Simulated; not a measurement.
# Li2Cr2Mn2O8, PBE +U: a self-consistent calculation at fixed positions

Program: an electronic-structure code (development build), plane waves with its own PAW datasets. The cell is a known structure type with other elements put in, at an estimated volume. It was generated, and needn't be a real material.

## Input

Lengths are in Å, energies in eV and positions fractional. Keys for the starting density, mixing and convergence are left out.

```yaml
crystal:
  lattice:
    - [2.87777752, 4.36449542, 0.0]
    - [2.87777752, -4.36449542, 0.0]
    - [0.0, 0.0, -6.35357688]
  atoms:
    - { symbol: Li, position: [0.6637, 0.3363, 0.75] }
    - { symbol: Li, position: [0.3363, 0.6637, 0.25] }
    - { symbol: Cr, position: [0.0, 0.0, 0.0] }
    - { symbol: Cr, position: [0.0, 0.0, 0.5] }
    - { symbol: Mn, position: [0.35663, 0.64337, 0.75] }
    - { symbol: Mn, position: [0.64337, 0.35663, 0.25] }
    - { symbol: O, position: [0.72025, 0.76075, 0.75] }
    - { symbol: O, position: [0.27975, 0.23925, 0.25] }
    - { symbol: O, position: [0.76075, 0.72025, 0.25] }
    - { symbol: O, position: [0.23925, 0.27975, 0.75] }
    - { symbol: O, position: [0.246, 0.754, 0.96772] }
    - { symbol: O, position: [0.754, 0.246, 0.46772] }
    - { symbol: O, position: [0.754, 0.246, 0.03228] }
    - { symbol: O, position: [0.246, 0.754, 0.53228] }
kpoints:
  mp_grid: { grid: [4, 4, 3], shift: [0.5, 0.5, 0.5] }
magnetization:
  spin_polarized: true
scf:
  occupations: { method: fermi_dirac }
hamiltonian:
  pseudopotentials: { kind: paw }
  xc: pbe
  hubbard:
    projectors: all-electron-ortho-atomic
    sites:
      - { species: Cr, l: d, u: 5.95, j: 0.83 }
      - { species: Mn, l: d, u: 7.65, j: 0.56 }
basis:
  ecutwfc: 420
```

## Result

- Free energy: -19489.4858 eV per cell, -1392.1061 eV per atom (its zero depends on the PAW datasets)
- Energy extrapolated to zero smearing: -19489.4306 eV per cell
- Valence electrons: 112
- k-points at the start of the run: 12
- Spin: collinear
- Total spin moment of the cell: about 12.0 μB

Electrons near each atom are the smooth valence density's integral over a sphere (radii in Å: Li 1.40, Cr 1.40, Mn 1.40, O 0.95). The spheres may overlap, only waves up to 11 Å⁻¹ are summed, and the values aren't ionic charges. The spin moments are the program's own, from other spheres that don't overlap.

| Atom | Electrons | Spin moment, μB |
|---|---|---|
| Li 1 | 3.30 | 0.00 |
| Li 2 | 3.30 | 0.00 |
| Cr 3 | 12.95 | 2.90 |
| Cr 4 | 12.95 | 2.90 |
| Mn 5 | 16.83 | 2.59 |
| Mn 6 | 16.83 | 2.59 |
| O 7 | 5.73 | -0.12 |
| O 8 | 5.73 | -0.12 |
| O 9 | 5.73 | -0.12 |
| O 10 | 5.73 | -0.12 |
| O 11 | 5.72 | -0.20 |
| O 12 | 5.72 | -0.20 |
| O 13 | 5.72 | -0.20 |
| O 14 | 5.72 | -0.20 |

Long-wave Fourier components of the smooth valence density, as its integral over the cell times exp(-iG·r), in electrons:

| h k l | d, Å | Re | Im |
|---|---|---|---|
| 0 1 0 | 4.805 | 4.30 | 0.00 |
| 1 0 0 | 4.805 | 4.30 | 0.00 |
| 1 -1 0 | 4.364 | 13.7 | 0.00 |
| 0 1 1 | 3.833 | -18.7 | 0.00 |
| 0 1 -1 | 3.833 | 18.7 | 0.00 |
| 1 0 1 | 3.833 | 18.7 | 0.00 |
| 1 0 -1 | 3.833 | -18.7 | 0.00 |
| 1 -1 1 | 3.598 | -22.9 | 0.00 |
| 1 -1 -1 | 3.598 | 22.9 | 0.00 |
| 0 0 2 | 3.177 | -7.23 | 0.00 |
| 1 1 0 | 2.878 | 41.3 | 0.00 |
| 0 1 2 | 2.650 | 31.9 | 0.00 |
| 0 1 -2 | 2.650 | 31.9 | 0.00 |
| 1 0 2 | 2.650 | 31.9 | 0.00 |

This state isn't known to be the ground state.
